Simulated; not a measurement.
# Sr2Te2Pb2S4, r2SCAN: a self-consistent calculation at fixed positions

Program: an electronic-structure code (development build), plane waves with its own PAW datasets. The cell is a known structure type with other elements put in, at an estimated volume. It was generated, and needn't be a real material.

## Input

Lengths are in Å, energies in eV and positions fractional. Keys for the starting density, mixing and convergence are left out.

```yaml
crystal:
  lattice:
    - [4.284486, 0.0, 0.0]
    - [0.0, 4.284486, 0.0]
    - [0.0, 0.0, 14.509904]
  atoms:
    - { symbol: Sr, position: [0.25, 0.25, 0.1025] }
    - { symbol: Sr, position: [0.75, 0.75, 0.8975] }
    - { symbol: Te, position: [0.75, 0.25, 0.0] }
    - { symbol: Te, position: [0.25, 0.75, 0.0] }
    - { symbol: Pb, position: [0.25, 0.25, 0.6286] }
    - { symbol: Pb, position: [0.75, 0.75, 0.3714] }
    - { symbol: S, position: [0.25, 0.25, 0.379] }
    - { symbol: S, position: [0.75, 0.75, 0.621] }
    - { symbol: S, position: [0.25, 0.25, 0.811] }
    - { symbol: S, position: [0.75, 0.75, 0.189] }
kpoints:
  mp_grid: { grid: [4, 4, 2], shift: [0.5, 0.5, 0.5] }
magnetization:
  spin_polarized: false
scf:
  occupations: { method: fermi_dirac, width: 0.0327 }
  lower_state_search: "off"
hamiltonian:
  pseudopotentials: { kind: paw }
  xc: r2scan
basis:
  ecutwfc: 500
```

## Result

- Free energy: -48562.7315 eV per cell, -4856.2732 eV per atom (its zero depends on the PAW datasets)
- Energy extrapolated to zero smearing: -48562.7174 eV per cell
- Valence electrons: 104
- k-points at the start of the run: 3
- Spin: not polarised

Electrons near each atom are the smooth valence density's integral over a sphere (radii in Å: Sr 1.40, Te 1.40, Pb 1.40, S 1.32). The spheres may overlap, only waves up to 11 Å⁻¹ are summed, and the values aren't ionic charges.

| Atom | Electrons |
|---|---|
| Sr 1 | 8.59 |
| Sr 2 | 8.59 |
| Te 3 | 14.66 |
| Te 4 | 14.66 |
| Pb 5 | 11.78 |
| Pb 6 | 11.78 |
| S 7 | 5.10 |
| S 8 | 5.10 |
| S 9 | 5.22 |
| S 10 | 5.22 |

Long-wave Fourier components of the smooth valence density, as its integral over the cell times exp(-iG·r), in electrons:

| h k l | d, Å | Re | Im |
|---|---|---|---|
| 0 0 1 | 14.510 | 23.6 | 0.00 |
| 0 0 2 | 7.255 | 25.2 | 0.00 |
| 0 0 3 | 4.837 | 33.8 | 0.00 |
| 0 1 1 | 4.109 | 8.22 | 0.00 |
| 0 1 -1 | 4.109 | -8.22 | 0.00 |
| 1 0 1 | 4.109 | 8.22 | 0.00 |
| 1 0 -1 | 4.109 | -8.22 | 0.00 |
| 0 1 2 | 3.689 | -16.8 | 0.00 |
| 0 1 -2 | 3.689 | 16.8 | 0.00 |
| 1 0 2 | 3.689 | -16.8 | 0.00 |
| 1 0 -2 | 3.689 | 16.8 | 0.00 |
| 0 0 4 | 3.627 | -11.7 | 0.00 |
| 0 1 3 | 3.207 | -5.85 | 0.00 |
| 0 1 -3 | 3.207 | 5.85 | 0.00 |

This state isn't known to be the ground state.
